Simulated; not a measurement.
# Cd2, PBE: a self-consistent calculation at fixed positions

Program: an electronic-structure code (development build), plane waves with its own PAW datasets. The cell is disordered. It was generated, and needn't be a real material.

## Input

Lengths are in Å, energies in eV and positions fractional. Keys for the starting density, mixing and convergence are left out.

```yaml
crystal:
  lattice:
    - [4.560941, 0.846623, 1.233871]
    - [0.725954, 5.834518, -0.830431]
    - [1.085061, -1.006183, 4.749686]
  atoms:
    - { symbol: Cd, position: [0.705084, 0.989415, 0.842843] }
    - { symbol: Cd, position: [0.43985, 0.484987, 0.650899] }
kpoints:
  mp_grid: { grid: [5, 4, 5], shift: [0.5, 0.5, 0.5] }
magnetization:
  spin_polarized: false
scf:
  occupations: { method: cold, width: 0.0117 }
  lower_state_search: "off"
hamiltonian:
  pseudopotentials: { kind: paw }
  xc: pbe
basis:
  ecutwfc: 420
```

## Result

- Free energy: -16507.8511 eV per cell, -8253.9256 eV per atom (its zero depends on the PAW datasets)
- Energy extrapolated to zero smearing: -16507.8511 eV per cell
- Valence electrons: 40
- k-points at the start of the run: 50
- Spin: not polarised

Electrons near each atom are the smooth valence density's integral over a sphere (radii in Å: Cd 1.40). The spheres may overlap, only waves up to 11 Å⁻¹ are summed, and the values aren't ionic charges.

| Atom | Electrons |
|---|---|
| Cd 1 | 18.58 |
| Cd 2 | 18.58 |

Long-wave Fourier components of the smooth valence density, as its integral over the cell times exp(-iG·r), in electrons:

| h k l | d, Å | Re | Im |
|---|---|---|---|
| 0 1 0 | 5.077 | 0.04 | -0.48 |
| 0 1 -1 | 4.253 | 17.9 | 1.09 |
| 1 0 1 | 4.110 | -1.80 | -3.87 |
| 1 1 0 | 4.093 | 8.72 | 22.2 |
| 0 0 1 | 3.996 | -0.51 | 25.9 |
| 1 0 0 | 3.917 | -18.9 | 9.23 |
| 1 -1 1 | 3.225 | -24.2 | 13.7 |
| 1 1 1 | 3.165 | -25.9 | 9.62 |
| 0 2 -1 | 2.822 | 3.04 | -21.4 |
| 1 2 0 | 2.754 | -15.8 | 4.79 |
| 1 1 -1 | 2.628 | 5.47 | -2.28 |
| 0 1 1 | 2.603 | 13.9 | 1.40 |
| 1 -1 0 | 2.597 | 9.02 | 15.2 |
| 0 2 0 | 2.538 | 23.4 | 3.79 |

This state isn't known to be the ground state.
